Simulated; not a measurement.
# Ho2Br2O4H4, r2SCAN: a self-consistent calculation at fixed positions

Program: an electronic-structure code (development build), plane waves with its own PAW datasets. The cell is a known structure type with other elements put in, at an estimated volume. It was generated, and needn't be a real material.

## Input

Lengths are in Å, energies in eV and positions fractional. Keys for the starting density, mixing and convergence are left out.

```yaml
crystal:
  lattice:
    - [6.414353, 0.0, 0.0]
    - [0.0, 3.739555, 0.0]
    - [-2.002702, 0.0, 6.529759]
  atoms:
    - { symbol: Ho, position: [0.28667, 0.25, 0.11399] }
    - { symbol: Ho, position: [0.71333, 0.75, 0.88601] }
    - { symbol: Br, position: [0.233, 0.75, 0.4283] }
    - { symbol: Br, position: [0.767, 0.25, 0.5717] }
    - { symbol: O, position: [0.1046, 0.75, 0.9101] }
    - { symbol: O, position: [0.8954, 0.25, 0.0899] }
    - { symbol: H, position: [0.1276, 0.75, 0.7698] }
    - { symbol: H, position: [0.8724, 0.25, 0.2302] }
    - { symbol: O, position: [0.5498, 0.75, 0.163] }
    - { symbol: O, position: [0.4502, 0.25, 0.837] }
    - { symbol: H, position: [0.6611, 0.75, 0.303] }
    - { symbol: H, position: [0.3389, 0.25, 0.697] }
kpoints:
  mp_grid: { grid: [3, 5, 3], shift: [0.0, 0.5, 0.0] }
magnetization:
  spin_polarized: false
scf:
  occupations: { method: fermi_dirac }
  lower_state_search: standard
hamiltonian:
  pseudopotentials: { kind: paw }
  xc: r2scan
basis:
  ecutwfc: 500
```

## Result

- Free energy: -30593.1760 eV per cell, -2549.4313 eV per atom (its zero depends on the PAW datasets)
- Energy extrapolated to zero smearing: -30592.8049 eV per cell
- Valence electrons: 84
- k-points at the start of the run: 15
- Spin: not polarised

Electrons near each atom are the smooth valence density's integral over a sphere (radii in Å: Ho 1.40, Br 1.40, O 0.95, H 0.66). The spheres may overlap, only waves up to 11 Å⁻¹ are summed, and the values aren't ionic charges.

| Atom | Electrons |
|---|---|
| Ho 1 | 18.69 |
| Ho 2 | 18.69 |
| Br 3 | 6.16 |
| Br 4 | 6.16 |
| O 5 | 5.83 |
| O 6 | 5.83 |
| H 7 | 0.94 |
| H 8 | 0.94 |
| O 9 | 5.83 |
| O 10 | 5.83 |
| H 11 | 0.94 |
| H 12 | 0.94 |

Long-wave Fourier components of the smooth valence density, as its integral over the cell times exp(-iG·r), in electrons:

| h k l | d, Å | Re | Im |
|---|---|---|---|
| 0 0 1 | 6.530 | 32.7 | 0.00 |
| 1 0 0 | 6.132 | -8.66 | 0.00 |
| 1 0 -1 | 5.315 | 13.5 | 0.00 |
| 1 0 1 | 3.932 | -19.8 | 0.00 |
| 1 0 -2 | 3.313 | 21.3 | 0.00 |
| 0 0 2 | 3.265 | 5.85 | 0.00 |
| 0 1 1 | 3.245 | -12.6 | 0.00 |
| 0 1 -1 | 3.245 | 12.6 | 0.00 |
| 1 1 0 | 3.193 | -18.1 | 0.00 |
| 1 -1 0 | 3.193 | 18.1 | 0.00 |
| 2 0 -1 | 3.154 | -15.0 | 0.00 |
| 2 0 0 | 3.066 | -20.9 | 0.00 |
| 1 1 -1 | 3.058 | -13.4 | 0.00 |
| 1 -1 -1 | 3.058 | 13.4 | 0.00 |

This state isn't known to be the ground state.
